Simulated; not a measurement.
# SnRb2I6, r2SCAN: a self-consistent calculation at fixed positions

Program: an electronic-structure code (development build), plane waves with its own PAW datasets. The cell matches entry 1010052 of the Crystallography Open Database, at 0.982 times its volume per atom.

## Input

Lengths are in Å, energies in eV and positions fractional. Keys for the starting density, mixing and convergence are left out.

```yaml
crystal:
  lattice:
    - [0.0, 5.764857, 5.764857]
    - [5.764857, 0.0, 5.764857]
    - [5.764857, 5.764857, 0.0]
  atoms:
    - { symbol: Sn, position: [0.0, 0.0, 0.0] }
    - { symbol: Rb, position: [0.25, 0.25, 0.25] }
    - { symbol: Rb, position: [0.75, 0.75, 0.75] }
    - { symbol: I, position: [0.755, 0.245, 0.245] }
    - { symbol: I, position: [0.245, 0.755, 0.245] }
    - { symbol: I, position: [0.245, 0.755, 0.755] }
    - { symbol: I, position: [0.755, 0.245, 0.755] }
    - { symbol: I, position: [0.245, 0.245, 0.755] }
    - { symbol: I, position: [0.755, 0.755, 0.245] }
kpoints:
  mp_grid: { grid: [3, 3, 3], shift: [0.0, 0.0, 0.0] }
magnetization:
  spin_polarized: false
scf:
  occupations: { method: gaussian, width: 0.0136 }
  lower_state_search: "off"
hamiltonian:
  pseudopotentials: { kind: paw }
  xc: r2scan
basis:
  ecutwfc: 500
```

## Result

- Free energy: -57771.7859 eV per cell, -6419.0873 eV per atom (its zero depends on the PAW datasets)
- Energy extrapolated to zero smearing: -57771.7859 eV per cell
- Valence electrons: 134
- k-points at the start of the run: 4
- Spin: not polarised

Electrons near each atom are the smooth valence density's integral over a sphere (radii in Å: Sn 1.40, Rb 1.40, I 1.40). The spheres may overlap, only waves up to 11 Å⁻¹ are summed, and the values aren't ionic charges.

| Atom | Electrons |
|---|---|
| Sn 1 | 12.13 |
| Rb 2 | 7.44 |
| Rb 3 | 7.44 |
| I 4 | 15.12 |
| I 5 | 15.12 |
| I 6 | 15.12 |
| I 7 | 15.12 |
| I 8 | 15.12 |
| I 9 | 15.12 |

Long-wave Fourier components of the smooth valence density, as its integral over the cell times exp(-iG·r), in electrons:

| h k l | d, Å | Re | Im |
|---|---|---|---|
| 0 0 1 | 6.657 | 15.0 | 0.00 |
| 0 1 0 | 6.657 | 15.0 | 0.00 |
| 1 0 0 | 6.657 | 15.0 | 0.00 |
| 1 1 1 | 6.657 | 15.0 | 0.00 |
| 0 1 1 | 5.765 | 26.8 | 0.00 |
| 1 0 1 | 5.765 | 26.8 | 0.00 |
| 1 1 0 | 5.765 | 26.8 | 0.00 |
| 0 1 -1 | 4.076 | -4.04 | 0.00 |
| 1 0 -1 | 4.076 | -4.04 | 0.00 |
| 1 1 2 | 4.076 | -4.04 | 0.00 |
| 1 2 1 | 4.076 | -4.04 | 0.00 |
| 1 -1 0 | 4.076 | -4.04 | 0.00 |
| 2 1 1 | 4.076 | -4.04 | 0.00 |
| 0 1 2 | 3.476 | 8.31 | 0.00 |

This state isn't known to be the ground state.
